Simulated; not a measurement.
# LiW, r2SCAN +U: a self-consistent calculation at fixed positions

Program: an electronic-structure code (development build), plane waves with its own PAW datasets. The cell is a known structure type with other elements put in, at an estimated volume. It was generated, and needn't be a real material.

## Input

Lengths are in Å, energies in eV and positions fractional. Keys for the starting density, mixing and convergence are left out.

```yaml
crystal:
  lattice:
    - [0.0, 2.32388135, 2.32388135]
    - [2.32388135, 0.0, 2.32388135]
    - [2.32388135, 2.32388135, 0.0]
  atoms:
    - { symbol: Li, position: [0.0, 0.0, 0.0] }
    - { symbol: W, position: [0.5, 0.5, 0.5] }
kpoints:
  mp_grid: { grid: [7, 7, 7], shift: [0.0, 0.0, 0.0] }
magnetization:
  spin_polarized: false
scf:
  occupations: { method: fermi_dirac }
  lower_state_search: "off"
hamiltonian:
  pseudopotentials: { kind: paw }
  xc: r2scan
  hubbard:
    projectors: all-electron-ortho-atomic
    sites: [{ species: W, l: d, u_eff: 2.89 }]
basis:
  ecutwfc: 500
```

## Result

- Free energy: -10595.3077 eV per cell, -5297.6539 eV per atom (its zero depends on the PAW datasets)
- Energy extrapolated to zero smearing: -10595.2819 eV per cell
- Valence electrons: 17
- k-points at the start of the run: 20
- Spin: not polarised

Electrons near each atom are the smooth valence density's integral over a sphere (radii in Å: Li 1.40, W 1.40). The spheres may overlap, only waves up to 11 Å⁻¹ are summed, and the values aren't ionic charges.

| Atom | Electrons |
|---|---|
| Li 1 | 4.62 |
| W 2 | 12.30 |

Eigenvalues of the Hubbard occupation matrices (for one spin):

- W 2 5d: 0.44 0.44 0.44 0.69 0.69

Long-wave Fourier components of the smooth valence density, as its integral over the cell times exp(-iG·r), in electrons:

| h k l | d, Å | Re | Im |
|---|---|---|---|
| 0 0 1 | 2.683 | -4.52 | 0.00 |
| 0 1 0 | 2.683 | -4.52 | 0.00 |
| 1 0 0 | 2.683 | -4.52 | 0.00 |
| 1 1 1 | 2.683 | -4.52 | 0.00 |
| 0 1 1 | 2.324 | 6.75 | 0.00 |
| 1 0 1 | 2.324 | 6.75 | 0.00 |
| 1 1 0 | 2.324 | 6.75 | 0.00 |
| 1 2 1 | 1.643 | 3.77 | 0.00 |
| 2 1 1 | 1.643 | 3.77 | 0.00 |
| 0 1 -1 | 1.643 | 3.77 | 0.00 |
| 1 0 -1 | 1.643 | 3.77 | 0.00 |
| 1 1 2 | 1.643 | 3.77 | 0.00 |
| 1 -1 0 | 1.643 | 3.77 | 0.00 |
| 0 1 2 | 1.401 | -0.32 | 0.00 |

This state isn't known to be the ground state.
